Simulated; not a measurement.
# IO5, r2SCAN: a self-consistent calculation at fixed positions

Program: an electronic-structure code (development build), plane waves with its own PAW datasets. The system is an isolated atom, molecule or cluster in a periodic box.

## Input

Lengths are in Å, energies in eV and positions fractional. Keys for the starting density, mixing and convergence are left out.

```yaml
crystal:
  lattice:
    - [15.210414, 0.0, 0.0]
    - [0.0, 15.210414, 0.0]
    - [0.0, 0.0, 15.210414]
  atoms:
    - { symbol: I, position: [0.5, 0.5, 0.5] }
    - { symbol: O, position: [0.61739495, 0.5, 0.5] }
    - { symbol: O, position: [0.441302525, 0.601667009, 0.5] }
    - { symbol: O, position: [0.441302525, 0.398332991, 0.5] }
    - { symbol: O, position: [0.5, 0.5, 0.61739495] }
    - { symbol: O, position: [0.5, 0.5, 0.38260505] }
kpoints:
  mp_grid: { grid: [1, 1, 1], shift: [0.0, 0.0, 0.0] }
magnetization:
  spin_polarized: true
scf:
  occupations: { method: fermi_dirac }
hamiltonian:
  pseudopotentials: { kind: paw }
  xc: r2scan
basis:
  ecutwfc: 500
```

## Result

- Free energy: -10352.6544 eV per cell, -1725.4424 eV per atom (its zero depends on the PAW datasets)
- Energy extrapolated to zero smearing: -10352.6497 eV per cell
- Valence electrons: 47
- k-points at the start of the run: 1 (the crystal's symmetry wasn't imposed)
- Spin: collinear
- Total spin moment of the cell: about 1.0 μB

Electrons near each atom are the smooth valence density's integral over a sphere (radii in Å: I 1.40, O 0.95). The spheres may overlap, only waves up to 11 Å⁻¹ are summed, and the values aren't ionic charges. The spin moments are the program's own, from other spheres that don't overlap.

| Atom | Electrons | Spin moment, μB |
|---|---|---|
| I 1 | 17.33 | -0.01 |
| O 2 | 5.57 | 0.55 |
| O 3 | 5.57 | 0.55 |
| O 4 | 5.56 | -0.57 |
| O 5 | 5.62 | 0.17 |
| O 6 | 5.62 | 0.18 |

Long-wave Fourier components of the smooth valence density, as its integral over the cell times exp(-iG·r), in electrons:

| h k l | d, Å | Re | Im |
|---|---|---|---|
| 0 0 1 | 15.210 | -43.0 | 0.00 |
| 0 1 0 | 15.210 | -43.8 | 0.01 |
| 1 0 0 | 15.210 | -43.8 | -0.29 |
| 0 1 1 | 10.755 | 39.8 | -0.01 |
| 0 1 -1 | 10.755 | 39.8 | -0.01 |
| 1 0 1 | 10.755 | 39.8 | 0.29 |
| 1 0 -1 | 10.755 | 39.8 | 0.29 |
| 1 1 0 | 10.755 | 40.8 | -0.58 |
| 1 -1 0 | 10.755 | 40.8 | -0.56 |
| 1 1 1 | 8.782 | -37.0 | 0.57 |
| 1 1 -1 | 8.782 | -37.0 | 0.57 |
| 1 -1 1 | 8.782 | -37.0 | 0.55 |
| 1 -1 -1 | 8.782 | -37.0 | 0.55 |
| 0 0 2 | 7.605 | 33.2 | 0.00 |

This state isn't known to be the ground state.
